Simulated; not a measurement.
# O6V2Cu2, r2SCAN: a self-consistent calculation at fixed positions

Program: an electronic-structure code (development build), plane waves with its own PAW datasets. The cell matches entry 1526340 of the Crystallography Open Database, at 1.042 times its volume per atom.

## Input

Lengths are in Å, energies in eV and positions fractional. Keys for the starting density, mixing and convergence are left out.

```yaml
crystal:
  lattice:
    - [5.033458, 0.0, 0.0]
    - [2.40706884, 4.91996541, 0.0]
    - [-4.87926868, 2.32518872, 8.37438204]
  atoms:
    - { symbol: O, position: [0.3546, 0.2248, 0.48585] }
    - { symbol: O, position: [0.3546, 0.2248, 0.98585] }
    - { symbol: V, position: [0.2087, 0.9368, 0.426] }
    - { symbol: V, position: [0.2087, 0.9368, 0.926] }
    - { symbol: O, position: [0.0112, 0.7636, 0.2814] }
    - { symbol: O, position: [0.0112, 0.7636, 0.7814] }
    - { symbol: O, position: [0.2734, 0.7679, 0.10365] }
    - { symbol: O, position: [0.2734, 0.7679, 0.60365] }
    - { symbol: Cu, position: [0.2214, 0.429, 0.1806] }
    - { symbol: Cu, position: [0.2214, 0.429, 0.6806] }
kpoints:
  mp_grid: { grid: [5, 4, 2], shift: [0.0, 0.5, 0.5] }
magnetization:
  spin_polarized: true
scf:
  occupations: { method: fermi_dirac }
hamiltonian:
  pseudopotentials: { kind: paw }
  xc: r2scan
basis:
  ecutwfc: 500
```

## Result

- Free energy: -22497.4120 eV per cell, -2249.7412 eV per atom (its zero depends on the PAW datasets)
- Energy extrapolated to zero smearing: -22497.3107 eV per cell
- Valence electrons: 100
- k-points at the start of the run: 20
- Spin: collinear
- Total spin moment of the cell: about 0.0 μB

Electrons near each atom are the smooth valence density's integral over a sphere (radii in Å: O 0.95, V 1.40, Cu 1.40). The spheres may overlap, only waves up to 11 Å⁻¹ are summed, and the values aren't ionic charges. The spin moments are the program's own, from other spheres that don't overlap.

| Atom | Electrons | Spin moment, μB |
|---|---|---|
| O 1 | 5.43 | -0.34 |
| O 2 | 5.43 | -0.34 |
| V 3 | 12.57 | 0.80 |
| V 4 | 12.57 | 0.80 |
| O 5 | 5.53 | -0.29 |
| O 6 | 5.53 | -0.29 |
| O 7 | 5.53 | -0.28 |
| O 8 | 5.53 | -0.28 |
| Cu 9 | 17.82 | -0.34 |
| Cu 10 | 17.82 | -0.34 |

Long-wave Fourier components of the smooth valence density, as the integral over the cell of the density times exp(-iG·r), in electrons:

| h k l | d, Å | Re | Im |
|---|---|---|---|
| 0 1 0 | 4.741 | -7.26 | 4.59 |
| 0 0 2 | 4.187 | -5.53 | -13.4 |
| 1 0 -2 | 4.147 | 0.36 | -5.30 |
| 1 1 0 | 4.146 | -4.50 | 23.7 |
| 1 0 0 | 3.799 | 12.9 | -67.8 |
| 1 1 -2 | 3.677 | -12.8 | -42.6 |
| 0 1 2 | 3.662 | 20.8 | 30.8 |
| 0 1 -2 | 2.790 | 33.6 | -32.8 |
| 1 -1 -2 | 2.760 | -40.3 | -26.5 |
| 1 2 0 | 2.711 | 35.2 | -3.02 |
| 1 1 2 | 2.528 | 29.6 | -13.7 |
| 2 1 -2 | 2.515 | -26.5 | -8.72 |
| 1 0 -4 | 2.492 | -36.7 | 7.15 |
| 1 -1 0 | 2.430 | 2.70 | -1.38 |

This state isn't known to be the ground state.
